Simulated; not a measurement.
# DyV2O8K3, r2SCAN: a self-consistent calculation at fixed positions

Program: an electronic-structure code (development build), plane waves with its own PAW datasets. The cell is strained, with displaced atoms. It was generated, and needn't be a real material.

## Input

Lengths are in Å, energies in eV and positions fractional. Keys for the starting density, mixing and convergence are left out.

```yaml
crystal:
  lattice:
    - [5.97505352, 0.02718585, -0.03480104]
    - [-2.9639831, 5.13964793, 0.03571667]
    - [-0.04484403, 0.02725307, 7.68247673]
  atoms:
    - { symbol: Dy, position: [0.0072957, 0.0018345, 0.49577608] }
    - { symbol: V, position: [0.66294883, 0.34554779, 0.73785453] }
    - { symbol: V, position: [0.33908953, 0.67334082, 0.26223262] }
    - { symbol: O, position: [0.67349884, 0.35013057, 0.95759735] }
    - { symbol: O, position: [0.31614104, 0.66511197, 0.03390696] }
    - { symbol: O, position: [0.34459942, 0.19184112, 0.67566509] }
    - { symbol: O, position: [0.82971139, 0.17578238, 0.69183442] }
    - { symbol: O, position: [0.84001641, 0.64893855, 0.69395665] }
    - { symbol: O, position: [0.18095952, 0.34629055, 0.31991623] }
    - { symbol: O, position: [0.18515512, 0.83180728, 0.31212138] }
    - { symbol: O, position: [0.6507119, 0.84304572, 0.33988496] }
    - { symbol: K, position: [0.65811054, 0.33071264, 0.26721145] }
    - { symbol: K, position: [0.34987388, 0.6751354, 0.71922764] }
    - { symbol: K, position: [0.98626119, 0.98942456, 0.01742306] }
kpoints:
  mp_grid: { grid: [4, 4, 3], shift: [0.0, 0.0, 0.0] }
magnetization:
  spin_polarized: false
scf:
  occupations: { method: tetrahedron }
hamiltonian:
  pseudopotentials: { kind: paw }
  xc: r2scan
basis:
  ecutwfc: 500
```

## Result

- Free energy: -25639.6825 eV per cell, -1831.4059 eV per atom (its zero depends on the PAW datasets)
- Valence electrons: 121
- k-points at the start of the run: 26
- Spin: not polarised

Electrons near each atom are the smooth valence density's integral over a sphere (radii in Å: Dy 1.40, V 1.40, O 0.95, K 1.40). The spheres may overlap, only waves up to 11 Å⁻¹ are summed, and the values aren't ionic charges.

| Atom | Electrons |
|---|---|
| Dy 1 | 17.87 |
| V 2 | 15.13 |
| V 3 | 14.74 |
| O 4 | 5.70 |
| O 5 | 5.63 |
| O 6 | 5.77 |
| O 7 | 5.70 |
| O 8 | 5.85 |
| O 9 | 5.75 |
| O 10 | 5.80 |
| O 11 | 5.77 |
| K 12 | 7.87 |
| K 13 | 7.87 |
| K 14 | 7.79 |

Long-wave Fourier components of the smooth valence density, as its integral over the cell times exp(-iG·r), in electrons:

| h k l | d, Å | Re | Im |
|---|---|---|---|
| 0 0 1 | 7.682 | -17.5 | -0.52 |
| 1 0 0 | 5.189 | 3.20 | -0.71 |
| 0 1 0 | 5.153 | 3.56 | 0.46 |
| 1 -1 0 | 5.148 | 4.86 | -0.88 |
| 1 0 -1 | 4.313 | 6.35 | 2.20 |
| 1 -1 -1 | 4.304 | -31.9 | -1.71 |
| 0 1 1 | 4.294 | 1.93 | -2.70 |
| 1 0 1 | 4.287 | -30.6 | 1.48 |
| 0 1 -1 | 4.265 | -31.6 | 3.90 |
| 1 -1 1 | 4.250 | 2.73 | -0.54 |
| 0 0 2 | 3.841 | -20.5 | 0.27 |
| 1 -1 -2 | 3.099 | 28.1 | 1.30 |
| 1 0 -2 | 3.097 | 24.2 | 0.39 |
| 0 1 2 | 3.090 | 21.9 | 1.55 |

This state isn't known to be the ground state.
